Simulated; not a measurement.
# SnPSe2Pt, r2SCAN: a self-consistent calculation at fixed positions

Program: an electronic-structure code (development build), plane waves with its own PAW datasets. The cell is a stack of two films. It was generated, and needn't be a real material.

## Input

Lengths are in Å, energies in eV and positions fractional. Keys for the starting density, mixing and convergence are left out.

```yaml
crystal:
  lattice:
    - [3.897465, 0.044249, -0.030252]
    - [-1.910412, 3.355133, 0.037617]
    - [-0.0677, 0.058119, 8.827511]
  atoms:
    - { symbol: Sn, position: [0.900663, 0.56633, 0.163358] }
    - { symbol: P, position: [0.571177, 0.910092, 0.265127] }
    - { symbol: Se, position: [0.182503, 0.984874, 0.840192] }
    - { symbol: Se, position: [0.50774, 0.672217, 0.58174] }
    - { symbol: Pt, position: [0.83964, 0.324534, 0.710808] }
kpoints:
  mp_grid: { grid: [5, 5, 2], shift: [0.5, 0.0, 0.0] }
magnetization:
  spin_polarized: false
scf:
  occupations: { method: fermi_dirac, width: 0.1255 }
  lower_state_search: "off"
hamiltonian:
  pseudopotentials: { kind: paw }
  xc: r2scan
basis:
  ecutwfc: 500
```

## Result

- Free energy: -30291.1314 eV per cell, -6058.2263 eV per atom (its zero depends on the PAW datasets)
- Energy extrapolated to zero smearing: -30291.0898 eV per cell
- Valence electrons: 69
- k-points at the start of the run: 26
- Spin: not polarised

Electrons near each atom are the smooth valence density's integral over a sphere (radii in Å: Sn 1.40, P 1.39, Se 1.40, Pt 1.40). The spheres may overlap, only waves up to 11 Å⁻¹ are summed, and the values aren't ionic charges.

| Atom | Electrons |
|---|---|
| Sn 1 | 12.43 |
| P 2 | 4.67 |
| Se 3 | 15.09 |
| Se 4 | 15.08 |
| Pt 5 | 17.17 |

Long-wave Fourier components of the smooth valence density, as its integral over the cell times exp(-iG·r), in electrons:

| h k l | d, Å | Re | Im |
|---|---|---|---|
| 0 0 1 | 8.826 | -2.90 | 21.1 |
| 0 0 2 | 4.413 | -18.9 | -14.7 |
| 1 0 0 | 3.409 | 4.81 | 6.41 |
| 0 1 0 | 3.376 | -5.53 | 5.50 |
| 1 -1 0 | 3.342 | -7.88 | -5.67 |
| 1 0 -1 | 3.187 | 10.4 | -6.06 |
| 1 0 1 | 3.172 | 18.7 | -5.60 |
| 0 1 1 | 3.168 | 15.8 | 2.93 |
| 1 -1 -1 | 3.146 | -1.05 | -17.9 |
| 0 1 -1 | 3.139 | -0.40 | -10.6 |
| 1 -1 1 | 3.105 | -3.82 | -18.5 |
| 0 0 3 | 2.942 | -11.3 | 5.31 |
| 1 0 -2 | 2.707 | -29.5 | -10.1 |
| 0 1 2 | 2.699 | 4.34 | 31.2 |

This state isn't known to be the ground state.
